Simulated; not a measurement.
# Hf2Ge4, r2SCAN: a self-consistent calculation at fixed positions

Program: an electronic-structure code (development build), plane waves with its own PAW datasets. The cell is strained, with displaced atoms. It was generated, and needn't be a real material.

## Input

Lengths are in Å, energies in eV and positions fractional. Keys for the starting density, mixing and convergence are left out.

```yaml
crystal:
  lattice:
    - [3.786103, 0.042742, 0.005321]
    - [1.80901, -7.656219, -0.006106]
    - [-0.005271, -0.004417, -3.792387]
  atoms:
    - { symbol: Hf, position: [0.111053, 0.793752, 0.737523] }
    - { symbol: Hf, position: [0.871571, 0.20683, 0.252801] }
    - { symbol: Ge, position: [0.725245, 0.496581, 0.764596] }
    - { symbol: Ge, position: [0.229426, 0.504078, 0.289584] }
    - { symbol: Ge, position: [0.469394, 0.117259, 0.743623] }
    - { symbol: Ge, position: [0.547241, 0.876644, 0.222946] }
kpoints:
  mp_grid: { grid: [5, 3, 5], shift: [0.0, 0.0, 0.5] }
magnetization:
  spin_polarized: false
scf:
  occupations: { method: gaussian, width: 0.1997 }
  lower_state_search: "off"
hamiltonian:
  pseudopotentials: { kind: paw }
  xc: r2scan
basis:
  ecutwfc: 500
```

## Result

- Free energy: -48680.1982 eV per cell, -8113.3664 eV per atom (its zero depends on the PAW datasets)
- Energy extrapolated to zero smearing: -48680.1826 eV per cell
- Valence electrons: 108
- k-points at the start of the run: 38
- Spin: not polarised

Electrons near each atom are the smooth valence density's integral over a sphere (radii in Å: Hf 1.40, Ge 1.40). The spheres may overlap, only waves up to 11 Å⁻¹ are summed, and the values aren't ionic charges.

| Atom | Electrons |
|---|---|
| Hf 1 | 24.01 |
| Hf 2 | 24.00 |
| Ge 3 | 13.09 |
| Ge 4 | 13.09 |
| Ge 5 | 13.26 |
| Ge 6 | 13.21 |

Long-wave Fourier components of the smooth valence density, as the integral over the cell of the density times exp(-iG·r), in electrons:

| h k l | d, Å | Re | Im |
|---|---|---|---|
| 0 1 0 | 7.676 | 5.89 | 0.39 |
| 0 2 0 | 3.838 | -11.0 | 0.08 |
| 0 0 1 | 3.792 | -2.20 | 0.38 |
| 1 0 0 | 3.695 | 7.37 | 2.62 |
| 1 1 0 | 3.656 | 15.4 | 2.50 |
| 0 1 1 | 3.403 | -19.4 | 0.48 |
| 0 1 -1 | 3.397 | 23.5 | 0.17 |
| 1 -1 0 | 3.076 | -27.1 | -0.19 |
| 1 2 0 | 3.011 | -16.2 | -0.53 |
| 0 2 1 | 2.701 | 0.47 | 2.63 |
| 0 2 -1 | 2.695 | -0.65 | 0.54 |
| 1 0 -1 | 2.651 | -11.1 | 5.83 |
| 1 0 1 | 2.642 | 5.75 | 2.41 |
| 1 1 -1 | 2.635 | 5.64 | -6.21 |

This state isn't known to be the ground state.
